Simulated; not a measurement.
# Nd2Mn2N6Li6, a composed functional +U: a self-consistent calculation at fixed positions

Program: an electronic-structure code (development build), plane waves with its own PAW datasets. The cell is a known structure type with other elements put in, at an estimated volume. It was generated, and needn't be a real material.

## Input

Lengths are in Å, energies in eV and positions fractional. Keys for the starting density, mixing and convergence are left out.

```yaml
crystal:
  lattice:
    - [5.858604, 0.0, 0.0]
    - [-2.929302, 5.073707, 0.0]
    - [-2.929302, 1.691236, 6.36157]
  atoms:
    - { symbol: Nd, position: [0.33731, 0.66269, 0.01193] }
    - { symbol: Nd, position: [0.66269, 0.33731, 0.98807] }
    - { symbol: Mn, position: [0.06643, 0.93357, 0.19929] }
    - { symbol: Mn, position: [0.93357, 0.06643, 0.80071] }
    - { symbol: "N", position: [0.20767, 0.09463, 0.73081] }
    - { symbol: "N", position: [0.90537, 0.38223, 0.73081] }
    - { symbol: "N", position: [0.61777, 0.79233, 0.73081] }
    - { symbol: "N", position: [0.79233, 0.90537, 0.26919] }
    - { symbol: "N", position: [0.09463, 0.61777, 0.26919] }
    - { symbol: "N", position: [0.38223, 0.20767, 0.26919] }
    - { symbol: Li, position: [0.2349, 0.523, 0.6079] }
    - { symbol: Li, position: [0.477, 0.104, 0.6079] }
    - { symbol: Li, position: [0.896, 0.7651, 0.6079] }
    - { symbol: Li, position: [0.7651, 0.477, 0.3921] }
    - { symbol: Li, position: [0.523, 0.896, 0.3921] }
    - { symbol: Li, position: [0.104, 0.2349, 0.3921] }
kpoints:
  mp_grid: { grid: [4, 4, 3], shift: [0.0, 0.0, 0.0] }
magnetization:
  spin_polarized: false
scf:
  occupations: { method: fermi_dirac, width: 0.011 }
hamiltonian:
  pseudopotentials: { kind: paw }
  xc: { exchange: { rpbe: 0.27, rpw86: 0.73 }, correlation: lyp }
  hubbard:
    projectors: all-electron-ortho-atomic
    sites:
      - { species: Mn, l: d, u_eff: 6.5 }
      - { species: Nd, l: f, u_eff: 2.7 }
basis:
  ecutwfc: 420
```

## Result

- Free energy: -26136.5389 eV per cell, -1633.5337 eV per atom (its zero depends on the PAW datasets)
- Energy extrapolated to zero smearing: -26136.5375 eV per cell
- Valence electrons: 106
- k-points at the start of the run: 26 (the crystal's symmetry wasn't imposed)
- Spin: not polarised

Electrons near each atom are the smooth valence density's integral over a sphere (radii in Å: Nd 1.40, Mn 1.40, N 1.02, Li 1.40). The spheres may overlap, only waves up to 11 Å⁻¹ are summed, and the values aren't ionic charges.

| Atom | Electrons |
|---|---|
| Nd 1 | 11.54 |
| Nd 2 | 11.54 |
| Mn 3 | 15.92 |
| Mn 4 | 15.91 |
| N 5 | 4.92 |
| N 6 | 4.93 |
| N 7 | 4.92 |
| N 8 | 4.92 |
| N 9 | 4.93 |
| N 10 | 4.92 |
| Li 11 | 3.34 |
| Li 12 | 3.34 |
| Li 13 | 3.34 |
| Li 14 | 3.34 |
| Li 15 | 3.35 |
| Li 16 | 3.34 |

Eigenvalues of the Hubbard occupation matrices (for one spin):

- Nd 1 4f: 0.01 0.01 0.01 0.03 0.03 0.64 0.98
- Nd 2 4f: 0.01 0.01 0.01 0.03 0.04 0.63 0.99
- Mn 3 3d: 0.17 0.37 0.38 0.92 0.95
- Mn 4 3d: 0.16 0.38 0.41 0.88 0.96

Long-wave Fourier components of the smooth valence density, as its integral over the cell times exp(-iG·r), in electrons:

| h k l | d, Å | Re | Im |
|---|---|---|---|
| 0 0 1 | 6.362 | 15.7 | -0.05 |
| 0 1 0 | 4.903 | 15.6 | 0.01 |
| 1 0 0 | 4.903 | 15.5 | 0.01 |
| 1 -1 -1 | 4.903 | 15.6 | -0.03 |
| 0 1 1 | 4.480 | 8.83 | 0.01 |
| 1 0 -1 | 4.480 | 8.80 | 0.00 |
| 1 -1 0 | 4.480 | 8.85 | 0.03 |
| 0 1 -1 | 3.476 | -12.0 | 0.04 |
| 1 0 1 | 3.476 | -12.0 | -0.03 |
| 1 -1 -2 | 3.476 | -12.0 | -0.01 |
| 0 0 2 | 3.181 | -22.2 | -0.02 |
| 0 1 2 | 3.050 | -16.4 | -0.02 |
| 1 0 -2 | 3.050 | -16.5 | 0.06 |
| 1 -1 1 | 3.050 | -16.5 | -0.05 |

This state isn't known to be the ground state.
